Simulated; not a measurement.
# O3Cu2Sr, HSE06: a self-consistent calculation at fixed positions

Program: an electronic-structure code (development build), plane waves with its own PAW datasets. The cell matches entry 4124613 of the Crystallography Open Database, at 1.049 times its volume per atom.

## Input

Lengths are in Å, energies in eV and positions fractional. Keys for the starting density, mixing and convergence are left out.

```yaml
crystal:
  lattice:
    - [1.9971325, 5.87404762, 0.0]
    - [1.9971325, -5.87404762, 0.0]
    - [0.0, 0.0, -3.54853864]
  atoms:
    - { symbol: O, position: [0.5, 0.5, 0.0] }
    - { symbol: Cu, position: [0.3342, 0.6658, 0.0], spin: 1.0 }
    - { symbol: Cu, position: [0.6658, 0.3342, 0.0], spin: -1.0 }
    - { symbol: O, position: [0.1699, 0.8301, 0.0] }
    - { symbol: O, position: [0.8301, 0.1699, 0.0] }
    - { symbol: Sr, position: [0.0, 0.0, 0.5] }
kpoints:
  mp_grid: { grid: [5, 5, 5], shift: [0, 0, 0] }
magnetization:
  spin_polarized: true
scf:
  occupations: { method: fermi_dirac }
hamiltonian:
  pseudopotentials: { kind: paw }
  xc: hse06
basis:
  ecutwfc: 420
```

## Result

- Free energy: -18497.4412 eV per cell, -3082.9069 eV per atom (its zero depends on the PAW datasets)
- Energy extrapolated to zero smearing: -18497.4412 eV per cell
- Valence electrons: 66
- k-points at the start of the run: 27
- Spin: collinear
- Total spin moment of the cell: about 0.0 μB

Electrons near each atom are the smooth valence density's integral over a sphere (radii in Å: O 0.95, Cu 1.40, Sr 1.40). The spheres may overlap, only waves up to 11 Å⁻¹ are summed, and the values aren't ionic charges. The spin moments are the program's own, from other spheres that don't overlap.

| Atom | Electrons | Spin moment, μB |
|---|---|---|
| O 1 | 5.71 | 0.00 |
| Cu 2 | 18.91 | 0.72 |
| Cu 3 | 18.91 | -0.72 |
| O 4 | 5.71 | -0.04 |
| O 5 | 5.71 | 0.04 |
| Sr 6 | 8.06 | 0.00 |

Long-wave Fourier components of the smooth valence density, as its integral over the cell times exp(-iG·r), in electrons:

| h k l | d, Å | Re | Im |
|---|---|---|---|
| 1 -1 0 | 5.874 | -9.66 | 0.00 |
| 1 0 0 | 3.782 | -10.1 | 0.00 |
| 0 1 0 | 3.782 | -10.1 | 0.00 |
| 0 0 1 | 3.549 | 40.2 | 0.00 |
| 1 -1 1 | 3.037 | -19.2 | 0.00 |
| 1 -1 -1 | 3.037 | -19.2 | 0.00 |
| 2 -2 0 | 2.937 | -9.54 | 0.00 |
| 2 -1 0 | 2.796 | 19.1 | 0.00 |
| 1 -2 0 | 2.796 | 19.1 | 0.00 |
| 0 1 1 | 2.588 | -17.6 | 0.00 |
| 0 1 -1 | 2.588 | -17.6 | 0.00 |
| 1 0 1 | 2.588 | -17.6 | 0.00 |
| 1 0 -1 | 2.588 | -17.6 | 0.00 |
| 2 -2 1 | 2.263 | -15.5 | 0.00 |

This state isn't known to be the ground state.
